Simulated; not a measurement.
# WO6Sr2, PBE: a self-consistent calculation at fixed positions

Program: an electronic-structure code (development build), plane waves with its own PAW datasets. The cell is a crystal's, with a point defect. It was generated, and needn't be a real material.

## Input

Lengths are in Å, energies in eV and positions fractional. Keys for the starting density, mixing and convergence are left out.

```yaml
crystal:
  lattice:
    - [-0.02966, 3.998324, 3.997089]
    - [4.049655, -0.004816, 3.972245]
    - [4.062752, 3.986576, -0.017913]
  atoms:
    - { symbol: W, position: [0.972358, 0.996892, 0.00762] }
    - { symbol: O, position: [0.720609, 0.273371, 0.288509] }
    - { symbol: O, position: [0.283908, 0.716114, 0.280775] }
    - { symbol: O, position: [0.271228, 0.740245, 0.71795] }
    - { symbol: O, position: [0.677923, 0.285608, 0.742296] }
    - { symbol: O, position: [0.292639, 0.261238, 0.721596] }
    - { symbol: O, position: [0.725943, 0.698266, 0.287961] }
    - { symbol: Sr, position: [0.249074, 0.242129, 0.247993] }
    - { symbol: Sr, position: [0.749997, 0.751574, 0.744795] }
kpoints:
  mp_grid: { grid: [4, 4, 4], shift: [0.0, 0.5, 0.0] }
magnetization:
  spin_polarized: false
scf:
  occupations: { method: fermi_dirac }
  lower_state_search: "off"
hamiltonian:
  pseudopotentials: { kind: paw }
  xc: pbe
basis:
  ecutwfc: 420
```

## Result

- Free energy: -20874.1182 eV per cell, -2319.3465 eV per atom (its zero depends on the PAW datasets)
- Energy extrapolated to zero smearing: -20873.9765 eV per cell
- Valence electrons: 70
- k-points at the start of the run: 32
- Spin: not polarised

Electrons near each atom are the smooth valence density's integral over a sphere (radii in Å: W 1.40, O 0.95, Sr 1.40). The spheres may overlap, only waves up to 11 Å⁻¹ are summed, and the values aren't ionic charges.

| Atom | Electrons |
|---|---|
| W 1 | 11.92 |
| O 2 | 5.41 |
| O 3 | 5.37 |
| O 4 | 5.43 |
| O 5 | 5.40 |
| O 6 | 5.37 |
| O 7 | 5.42 |
| Sr 8 | 8.00 |
| Sr 9 | 7.99 |

Long-wave Fourier components of the smooth valence density, as its integral over the cell times exp(-iG·r), in electrons:

| h k l | d, Å | Re | Im |
|---|---|---|---|
| 1 0 0 | 4.667 | 2.63 | 1.39 |
| 0 0 1 | 4.648 | 4.12 | -0.29 |
| 0 1 0 | 4.628 | 5.00 | 0.02 |
| 1 1 1 | 4.621 | 3.30 | 1.33 |
| 0 1 1 | 4.071 | 7.58 | 0.01 |
| 1 0 1 | 3.995 | 8.11 | -0.43 |
| 1 1 0 | 3.994 | 7.75 | 1.84 |
| 1 0 -1 | 2.866 | 7.74 | 2.79 |
| 1 -1 0 | 2.857 | 8.26 | -2.16 |
| 1 1 2 | 2.845 | 7.95 | 2.03 |
| 1 2 1 | 2.836 | 7.75 | 1.33 |
| 2 1 1 | 2.827 | 8.50 | 1.41 |
| 0 1 -1 | 2.822 | 7.97 | -1.54 |
| 1 -1 -1 | 2.457 | 4.33 | 1.08 |

This state isn't known to be the ground state.
